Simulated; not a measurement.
# Cs2B2Br6, LC-ωPBE: a self-consistent calculation at fixed positions

Program: an electronic-structure code (development build), plane waves with its own PAW datasets. The cell is a known structure type with other elements put in, at an estimated volume. It was generated, and needn't be a real material.

## Input

Lengths are in Å, energies in eV and positions fractional. Keys for the starting density, mixing and convergence are left out.

```yaml
crystal:
  lattice:
    - [7.436635, 0.0, 0.0]
    - [-3.718318, 6.440317, 0.0]
    - [0.0, 0.0, 6.206837]
  atoms:
    - { symbol: Cs, position: [0.3333, 0.6667, 0.75] }
    - { symbol: Cs, position: [0.6666, 0.3333, 0.25] }
    - { symbol: B, position: [0.0, 0.0, 0.0] }
    - { symbol: B, position: [0.0, 0.0, 0.5] }
    - { symbol: Br, position: [0.15752, 0.31504, 0.25] }
    - { symbol: Br, position: [0.84248, 0.15752, 0.75] }
    - { symbol: Br, position: [0.68496, 0.84248, 0.25] }
    - { symbol: Br, position: [0.84248, 0.68496, 0.75] }
    - { symbol: Br, position: [0.15752, 0.84248, 0.25] }
    - { symbol: Br, position: [0.31504, 0.15752, 0.75] }
kpoints:
  mp_grid: { grid: [2, 2, 2], shift: [0, 0, 0] }
magnetization:
  spin_polarized: false
scf:
  occupations: { method: gaussian, width: 0.0121 }
hamiltonian:
  pseudopotentials: { kind: paw }
  xc: lc_wpbe
total_charge: 2
basis:
  ecutwfc: 420
```

## Result

The hybrid ran on the mesh above. Its free energy and density were then corrected to a 3×3×3 mesh, by adding the change that a PBE run showed between the two meshes.

- Free energy: -28363.3584 eV per cell, -2836.3358 eV per atom (its zero depends on the PAW datasets)
- Valence electrons: 64
- k-points at the start of the run: 6
- Spin: not polarised

Electrons near each atom are the smooth valence density's integral over a sphere (radii in Å: Cs 1.40, B 1.15, Br 1.40). The spheres may overlap, only waves up to 11 Å⁻¹ are summed, and the values aren't ionic charges.

| Atom | Electrons |
|---|---|
| Cs 1 | 6.65 |
| Cs 2 | 6.65 |
| B 3 | 1.75 |
| B 4 | 1.75 |
| Br 5 | 5.92 |
| Br 6 | 5.92 |
| Br 7 | 5.92 |
| Br 8 | 5.92 |
| Br 9 | 5.92 |
| Br 10 | 5.92 |

Long-wave Fourier components of the smooth valence density, as its integral over the cell times exp(-iG·r), in electrons:

| h k l | d, Å | Re | Im |
|---|---|---|---|
| 0 1 0 | 6.440 | 5.86 | 0.00 |
| 1 0 0 | 6.440 | 5.86 | 0.00 |
| 1 -1 0 | 6.440 | 5.86 | 0.00 |
| 0 1 1 | 4.469 | -2.18 | 0.00 |
| 0 1 -1 | 4.469 | 2.18 | 0.00 |
| 1 0 1 | 4.469 | 2.18 | 0.00 |
| 1 0 -1 | 4.469 | -2.18 | 0.00 |
| 1 -1 1 | 4.469 | -2.18 | 0.00 |
| 1 -1 -1 | 4.469 | 2.18 | 0.00 |
| 1 1 0 | 3.718 | 3.62 | 0.00 |
| 1 -2 0 | 3.718 | 3.62 | 0.00 |
| 2 -1 0 | 3.718 | 3.62 | 0.01 |
| 0 2 0 | 3.220 | -10.5 | 0.00 |
| 2 0 0 | 3.220 | -10.5 | 0.00 |

This state isn't known to be the ground state.
